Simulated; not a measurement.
# LaNi9Mg2, a composed functional: a self-consistent calculation at fixed positions

Program: an electronic-structure code (development build), plane waves with its own PAW datasets. The cell is a slab in vacuum. It was generated, and needn't be a real material.

## Input

Lengths are in Å, energies in eV and positions fractional. Keys for the starting density, mixing and convergence are left out.

```yaml
crystal:
  lattice:
    - [4.931227, 0.0, 0.0]
    - [-2.54133, -4.239863, 0.0]
    - [0.0, 0.0, 23.29149864]
  atoms:
    - { symbol: La, position: [0.704379, 0.331908, 0.63505998] }
    - { symbol: Ni, position: [0.379909, 0.64676, 0.45168359] }
    - { symbol: Ni, position: [0.404344, 0.719352, 0.62970766] }
    - { symbol: Ni, position: [0.01674, 0.976004, 0.62239375] }
    - { symbol: Ni, position: [0.018175, 0.444673, 0.37382106] }
    - { symbol: Ni, position: [0.496728, 0.909971, 0.36494002] }
    - { symbol: Ni, position: [0.598808, 0.527549, 0.36778864] }
    - { symbol: Ni, position: [0.720994, 0.812077, 0.53897726] }
    - { symbol: Ni, position: [0.230178, 0.799425, 0.53733848] }
    - { symbol: Ni, position: [0.196028, 0.280932, 0.53793191] }
    - { symbol: Mg, position: [0.994979, 0.958417, 0.4328063] }
    - { symbol: Mg, position: [0.698812, 0.26846, 0.47678876] }
kpoints:
  mp_grid: { grid: [4, 4, 1], shift: [0.5, 0.5, 0.0] }
magnetization:
  spin_polarized: false
scf:
  occupations: { method: fermi_dirac, width: 0.0163 }
  lower_state_search: "off"
hamiltonian:
  pseudopotentials: { kind: paw }
  xc: { exchange: { slater: 0.68, pbe: 0.32 }, correlation: pbe }
efield:
  axis: 3
  dipole_correction: true
  amplitude: -0.119
basis:
  ecutwfc: 420
```

## Result

- Free energy: -61848.2474 eV per cell, -5154.0206 eV per atom (its zero depends on the PAW datasets)
- Energy extrapolated to zero smearing: -61848.2379 eV per cell
- Valence electrons: 193
- k-points at the start of the run: 8
- Spin: not polarised

Electrons near each atom are the smooth valence density's integral over a sphere (radii in Å: La 1.40, Ni 1.38, Mg 1.40). The spheres may overlap, only waves up to 11 Å⁻¹ are summed, and the values aren't ionic charges.

| Atom | Electrons |
|---|---|
| La 1 | 8.27 |
| Ni 2 | 17.83 |
| Ni 3 | 17.57 |
| Ni 4 | 17.69 |
| Ni 5 | 17.60 |
| Ni 6 | 17.60 |
| Ni 7 | 17.58 |
| Ni 8 | 17.88 |
| Ni 9 | 17.78 |
| Ni 10 | 17.74 |
| Mg 11 | 9.08 |
| Mg 12 | 9.03 |

Long-wave Fourier components of the smooth valence density, as its integral over the cell times exp(-iG·r), in electrons:

| h k l | d, Å | Re | Im |
|---|---|---|---|
| 0 0 1 | 23.291 | -157 | -3.96 |
| 0 0 2 | 11.646 | 71.3 | 3.02 |
| 0 0 3 | 7.764 | 12.0 | 4.62 |
| 0 0 4 | 5.823 | -49.0 | -16.1 |
| 0 0 5 | 4.658 | 31.1 | 25.5 |
| 1 -1 0 | 4.296 | 2.63 | 34.0 |
| 0 1 0 | 4.240 | -2.18 | 38.1 |
| 1 0 0 | 4.230 | -13.2 | -14.9 |
| 1 -1 1 | 4.224 | -2.26 | -15.1 |
| 1 -1 -1 | 4.224 | -7.57 | -42.1 |
| 0 1 1 | 4.171 | -4.04 | -11.7 |
| 0 1 -1 | 4.171 | 4.35 | -50.7 |
| 1 0 1 | 4.162 | 18.0 | 26.5 |
| 1 0 -1 | 4.162 | -1.12 | 3.79 |

This state isn't known to be the ground state.
